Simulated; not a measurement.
# Al2LuGe2, r2SCAN: a self-consistent calculation at fixed positions

Program: an electronic-structure code (development build), plane waves with its own PAW datasets. The cell is strained, with displaced atoms. It was generated, and needn't be a real material.

## Input

Lengths are in Å, energies in eV and positions fractional. Keys for the starting density, mixing and convergence are left out.

```yaml
crystal:
  lattice:
    - [4.17792, -0.006495, -0.006035]
    - [-2.094585, 3.636885, 0.021296]
    - [-0.009597, 0.033561, 6.677705]
  atoms:
    - { symbol: Al, position: [0.334295, 0.656535, 0.642056] }
    - { symbol: Al, position: [0.671984, 0.34718, 0.355568] }
    - { symbol: Lu, position: [0.983392, 0.988058, 0.001399] }
    - { symbol: Ge, position: [0.332062, 0.658426, 0.257774] }
    - { symbol: Ge, position: [0.661684, 0.328695, 0.754668] }
kpoints:
  mp_grid: { grid: [5, 5, 3], shift: [0.5, 0.0, 0.5] }
magnetization:
  spin_polarized: false
scf:
  occupations: { method: fermi_dirac, width: 0.02 }
  lower_state_search: "off"
hamiltonian:
  pseudopotentials: { kind: paw }
  xc: r2scan
basis:
  ecutwfc: 500
```

## Result

- Free energy: -24432.2872 eV per cell, -4886.4574 eV per atom (its zero depends on the PAW datasets)
- Energy extrapolated to zero smearing: -24432.2857 eV per cell
- Valence electrons: 59
- k-points at the start of the run: 38
- Spin: not polarised

Electrons near each atom are the smooth valence density's integral over a sphere (radii in Å: Al 1.40, Lu 1.40, Ge 1.40). The spheres may overlap, only waves up to 11 Å⁻¹ are summed, and the values aren't ionic charges.

| Atom | Electrons |
|---|---|
| Al 1 | 2.18 |
| Al 2 | 2.16 |
| Lu 3 | 22.82 |
| Ge 4 | 13.35 |
| Ge 5 | 13.31 |

Long-wave Fourier components of the smooth valence density, as its integral over the cell times exp(-iG·r), in electrons:

| h k l | d, Å | Re | Im |
|---|---|---|---|
| 0 0 1 | 6.677 | 19.8 | -0.21 |
| 0 1 0 | 3.634 | 6.87 | 0.99 |
| 1 -1 0 | 3.627 | 7.79 | 0.78 |
| 1 0 0 | 3.617 | 6.94 | 1.78 |
| 0 0 2 | 3.339 | -2.82 | 1.30 |
| 0 1 1 | 3.205 | 34.9 | 1.21 |
| 1 -1 -1 | 3.197 | 1.31 | 0.34 |
| 1 0 1 | 3.184 | 1.58 | 2.03 |
| 0 1 -1 | 3.178 | 1.67 | 0.09 |
| 1 0 -1 | 3.177 | 34.5 | 3.05 |
| 1 -1 1 | 3.177 | 34.9 | -0.70 |
| 0 1 2 | 2.471 | 23.7 | 0.53 |
| 1 -1 -2 | 2.466 | 23.4 | 1.20 |
| 1 0 2 | 2.457 | 23.9 | 0.77 |

This state isn't known to be the ground state.
